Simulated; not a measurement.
# Ni5Th, PBE with spin-orbit coupling: a self-consistent calculation at fixed positions

Program: an electronic-structure code (development build), plane waves with its own PAW datasets. The cell matches entry 2311003 of the Crystallography Open Database, at 1.036 times its volume per atom.

## Input

Lengths are in Å, energies in eV and positions fractional. Keys for the starting density, mixing and convergence are left out.

```yaml
crystal:
  lattice:
    - [5.029381, 0.0, 0.0]
    - [-2.514691, 4.355576, 0.0]
    - [0.0, 0.0, 4.057911]
  atoms:
    - { symbol: Ni, position: [0.3333, 0.6667, 0.0] }
    - { symbol: Ni, position: [0.6666, 0.3333, 0.0] }
    - { symbol: Th, position: [0.0, 0.0, 0.0] }
    - { symbol: Ni, position: [0.5, 0.0, 0.5] }
    - { symbol: Ni, position: [0.5, 0.5, 0.5] }
    - { symbol: Ni, position: [0.0, 0.5, 0.5] }
kpoints:
  mp_grid: { grid: [4, 4, 5], shift: [0.0, 0.0, 0.0] }
magnetization:
  noncollinear: true
  spin_orbit: true
scf:
  occupations: { method: fermi_dirac, width: 0.1216 }
hamiltonian:
  pseudopotentials: { kind: paw_fr }
  xc: pbe
basis:
  ecutwfc: 420
```

## Result

- Free energy: -42509.7101 eV per cell, -7084.9517 eV per atom (its zero depends on the PAW datasets)
- Energy extrapolated to zero smearing: -42509.5450 eV per cell
- Valence electrons: 102
- k-points at the start of the run: 21
- Spin: spinor wavefunctions, with every site's spin moment under 0.01 μB

Electrons near each atom are the smooth valence density's integral over a sphere (radii in Å: Ni 1.38, Th 1.40). The spheres may overlap, only waves up to 11 Å⁻¹ are summed, and the values aren't ionic charges.

| Atom | Electrons |
|---|---|
| Ni 1 | 17.82 |
| Ni 2 | 17.82 |
| Th 3 | 8.55 |
| Ni 4 | 17.82 |
| Ni 5 | 17.82 |
| Ni 6 | 17.82 |

Long-wave Fourier components of the smooth valence density, as its integral over the cell times exp(-iG·r), in electrons:

| h k l | d, Å | Re | Im |
|---|---|---|---|
| 0 1 0 | 4.356 | -24.5 | 0.00 |
| 1 0 0 | 4.356 | -24.5 | 0.00 |
| 1 -1 0 | 4.356 | -24.5 | 0.00 |
| 0 0 1 | 4.058 | -9.03 | 0.00 |
| 0 1 1 | 2.969 | 3.74 | 0.00 |
| 0 1 -1 | 2.969 | 3.74 | 0.00 |
| 1 0 1 | 2.969 | 3.74 | 0.00 |
| 1 0 -1 | 2.969 | 3.74 | 0.00 |
| 1 -1 1 | 2.969 | 3.74 | 0.00 |
| 1 -1 -1 | 2.969 | 3.74 | 0.00 |
| 1 1 0 | 2.515 | 14.7 | 0.01 |
| 1 -2 0 | 2.515 | 14.7 | 0.01 |
| 2 -1 0 | 2.515 | 14.7 | 0.02 |
| 0 2 0 | 2.178 | 23.8 | 0.00 |

This state isn't known to be the ground state.
